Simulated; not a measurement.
# F6MoK, PBE: a self-consistent calculation at fixed positions

Program: an electronic-structure code (development build), plane waves with its own PAW datasets. The cell is a known structure type with other elements put in, at an estimated volume. It was generated, and needn't be a real material.

## Input

Lengths are in Å, energies in eV and positions fractional. Keys for the starting density, mixing and convergence are left out.

```yaml
crystal:
  lattice:
    - [0.0, 4.287098, 4.287098]
    - [4.287098, 0.0, 4.287098]
    - [4.287098, 4.287098, 0.0]
  atoms:
    - { symbol: F, position: [0.788, 0.212, 0.212] }
    - { symbol: F, position: [0.212, 0.788, 0.212] }
    - { symbol: F, position: [0.212, 0.788, 0.788] }
    - { symbol: F, position: [0.788, 0.212, 0.788] }
    - { symbol: F, position: [0.212, 0.212, 0.788] }
    - { symbol: F, position: [0.788, 0.788, 0.212] }
    - { symbol: Mo, position: [0.0, 0.0, 0.0] }
    - { symbol: K, position: [0.5, 0.5, 0.5] }
kpoints:
  mp_grid: { grid: [4, 4, 4], shift: [0.0, 0.0, 0.0] }
magnetization:
  spin_polarized: false
scf:
  occupations: { method: methfessel_paxton, width: 0.0631 }
  lower_state_search: "off"
hamiltonian:
  pseudopotentials: { kind: paw }
  xc: pbe
basis:
  ecutwfc: 420
```

## Result

- Free energy: -11347.7390 eV per cell, -1418.4674 eV per atom (its zero depends on the PAW datasets)
- Energy extrapolated to zero smearing: -11347.7381 eV per cell
- Valence electrons: 65
- k-points at the start of the run: 8
- Spin: not polarised

Electrons near each atom are the smooth valence density's integral over a sphere (radii in Å: F 0.96, Mo 1.40, K 1.40). The spheres may overlap, only waves up to 11 Å⁻¹ are summed, and the values aren't ionic charges.

| Atom | Electrons |
|---|---|
| F 1 | 6.78 |
| F 2 | 6.78 |
| F 3 | 6.78 |
| F 4 | 6.78 |
| F 5 | 6.78 |
| F 6 | 6.78 |
| Mo 7 | 14.67 |
| K 8 | 7.92 |

Long-wave Fourier components of the smooth valence density, as its integral over the cell times exp(-iG·r), in electrons:

| h k l | d, Å | Re | Im |
|---|---|---|---|
| 0 0 1 | 4.950 | 12.7 | 0.00 |
| 0 1 0 | 4.950 | 12.7 | 0.00 |
| 1 0 0 | 4.950 | 12.7 | 0.00 |
| 1 1 1 | 4.950 | 12.7 | 0.00 |
| 0 1 1 | 4.287 | 30.2 | 0.00 |
| 1 0 1 | 4.287 | 30.2 | 0.00 |
| 1 1 0 | 4.287 | 30.2 | 0.00 |
| 1 2 1 | 3.031 | 4.14 | 0.00 |
| 2 1 1 | 3.031 | 4.14 | 0.00 |
| 0 1 -1 | 3.031 | 4.14 | 0.00 |
| 1 0 -1 | 3.031 | 4.14 | 0.00 |
| 1 1 2 | 3.031 | 4.14 | 0.00 |
| 1 -1 0 | 3.031 | 4.14 | 0.00 |
| 0 1 2 | 2.585 | 0.19 | 0.00 |

This state isn't known to be the ground state.
